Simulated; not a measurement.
# Cu2Ge2Ce2, PBEsol: a self-consistent calculation at fixed positions

Program: an electronic-structure code (development build), plane waves with its own PAW datasets. The cell matches entry 1533361 of the Crystallography Open Database, at 0.978 times its volume per atom.

## Input

Lengths are in Å, energies in eV and positions fractional. Keys for the starting density, mixing and convergence are left out.

```yaml
crystal:
  lattice:
    - [2.134771, 3.697531, 0.0]
    - [-2.134771, 3.697531, 0.0]
    - [0.0, 0.0, 7.859252]
  atoms:
    - { symbol: Cu, position: [0.3333, 0.3334, 0.25] }
    - { symbol: Cu, position: [0.6666, 0.6667, 0.75] }
    - { symbol: Ge, position: [0.3333, 0.3334, 0.75] }
    - { symbol: Ge, position: [0.6666, 0.6667, 0.25] }
    - { symbol: Ce, position: [0.0, 0.0, 0.0] }
    - { symbol: Ce, position: [0.0, 0.0, 0.5] }
kpoints:
  mp_grid: { grid: [5, 5, 3], shift: [0.0, 0.0, 0.5] }
magnetization:
  spin_polarized: false
scf:
  occupations: { method: methfessel_paxton, width: 0.0764 }
  lower_state_search: "off"
hamiltonian:
  pseudopotentials: { kind: paw }
  xc: pbesol
basis:
  ecutwfc: 420
```

## Result

- Free energy: -34657.3683 eV per cell, -5776.2280 eV per atom (its zero depends on the PAW datasets)
- Energy extrapolated to zero smearing: -34657.3671 eV per cell
- Valence electrons: 90
- k-points at the start of the run: 18
- Spin: not polarised

Electrons near each atom are the smooth valence density's integral over a sphere (radii in Å: Cu 1.40, Ge 1.40, Ce 1.40). The spheres may overlap, only waves up to 11 Å⁻¹ are summed, and the values aren't ionic charges.

| Atom | Electrons |
|---|---|
| Cu 1 | 18.65 |
| Cu 2 | 18.65 |
| Ge 3 | 13.11 |
| Ge 4 | 13.11 |
| Ce 5 | 9.37 |
| Ce 6 | 9.37 |

Long-wave Fourier components of the smooth valence density, as its integral over the cell times exp(-iG·r), in electrons:

| h k l | d, Å | Re | Im |
|---|---|---|---|
| 0 0 2 | 3.930 | -41.1 | 0.00 |
| 0 1 0 | 3.697 | -14.4 | 0.01 |
| 1 0 0 | 3.697 | -14.4 | -0.01 |
| 1 1 0 | 3.697 | -14.4 | 0.00 |
| 0 1 1 | 3.346 | -8.53 | 0.00 |
| 0 1 -1 | 3.346 | 8.53 | 0.00 |
| 1 0 1 | 3.346 | -8.53 | 0.00 |
| 1 0 -1 | 3.346 | 8.53 | 0.00 |
| 1 1 1 | 3.346 | 8.53 | 0.00 |
| 1 1 -1 | 3.346 | -8.53 | 0.00 |
| 0 1 2 | 2.693 | 30.2 | -0.01 |
| 0 1 -2 | 2.693 | 30.2 | -0.01 |
| 1 0 2 | 2.693 | 30.2 | 0.01 |
| 1 0 -2 | 2.693 | 30.2 | 0.01 |

This state isn't known to be the ground state.
